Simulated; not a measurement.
# Si2Co2Ho, r2SCAN: a self-consistent calculation at fixed positions

Program: an electronic-structure code (development build), plane waves with its own PAW datasets. The cell is a known structure type with other elements put in, at an estimated volume. It was generated, and needn't be a real material.

## Input

Lengths are in Å, energies in eV and positions fractional. Keys for the starting density, mixing and convergence are left out.

```yaml
crystal:
  lattice:
    - [0.0, 3.9261054, 0.0]
    - [3.9261054, 0.0, 0.0]
    - [1.9630522, 1.9630522, -4.86274458]
  atoms:
    - { symbol: Si, position: [0.38, 0.38, 0.24] }
    - { symbol: Si, position: [0.62, 0.62, 0.76] }
    - { symbol: Co, position: [0.75, 0.25, 0.5], spin: 3.0 }
    - { symbol: Co, position: [0.25, 0.75, 0.5], spin: -3.0 }
    - { symbol: Ho, position: [0.0, 0.0, 0.0], spin: 4.0 }
kpoints:
  mp_grid: { grid: [5, 5, 4], shift: [0.5, 0.5, 0.0] }
magnetization:
  spin_polarized: true
scf:
  occupations: { method: cold, width: 0.0126 }
hamiltonian:
  pseudopotentials: { kind: paw }
  xc: r2scan
basis:
  ecutwfc: 500
```

## Result

- Free energy: -22876.7253 eV per cell, -4575.3451 eV per atom (its zero depends on the PAW datasets)
- Energy extrapolated to zero smearing: -22876.7253 eV per cell
- Valence electrons: 63
- k-points at the start of the run: 51 (the crystal's symmetry wasn't imposed)
- Spin: collinear
- Total spin moment of the cell: about 4.0 μB

Electrons near each atom are the smooth valence density's integral over a sphere (radii in Å: Si 1.40, Co 1.39, Ho 1.40). The spheres may overlap, only waves up to 11 Å⁻¹ are summed, and the values aren't ionic charges. The spin moments are the program's own, from other spheres that don't overlap.

| Atom | Electrons | Spin moment, μB |
|---|---|---|
| Si 1 | 3.82 | -0.01 |
| Si 2 | 3.82 | -0.01 |
| Co 3 | 16.98 | 0.69 |
| Co 4 | 16.98 | -0.65 |
| Ho 5 | 18.84 | 3.97 |

Long-wave Fourier components of the smooth valence density, as its integral over the cell times exp(-iG·r), in electrons:

| h k l | d, Å | Re | Im |
|---|---|---|---|
| 0 0 1 | 4.863 | -12.6 | 0.00 |
| 0 1 0 | 3.641 | 12.6 | 0.00 |
| 1 0 0 | 3.641 | 12.6 | 0.00 |
| 0 1 1 | 3.641 | 12.6 | 0.00 |
| 1 0 1 | 3.641 | 12.6 | 0.00 |
| 1 -1 0 | 2.776 | -9.93 | 0.00 |
| 1 1 1 | 2.776 | -9.90 | 0.00 |
| 0 1 -1 | 2.500 | 12.3 | 0.00 |
| 1 0 -1 | 2.500 | 12.3 | 0.00 |
| 0 1 2 | 2.500 | 12.3 | 0.00 |
| 1 0 2 | 2.500 | 12.3 | 0.00 |
| 0 0 2 | 2.431 | 32.5 | 0.00 |
| 1 1 0 | 2.411 | 33.4 | 0.00 |
| 1 -1 1 | 2.411 | 33.4 | 0.00 |

This state isn't known to be the ground state. An open f shell has many self-consistent states, and a run often ends in a higher one.
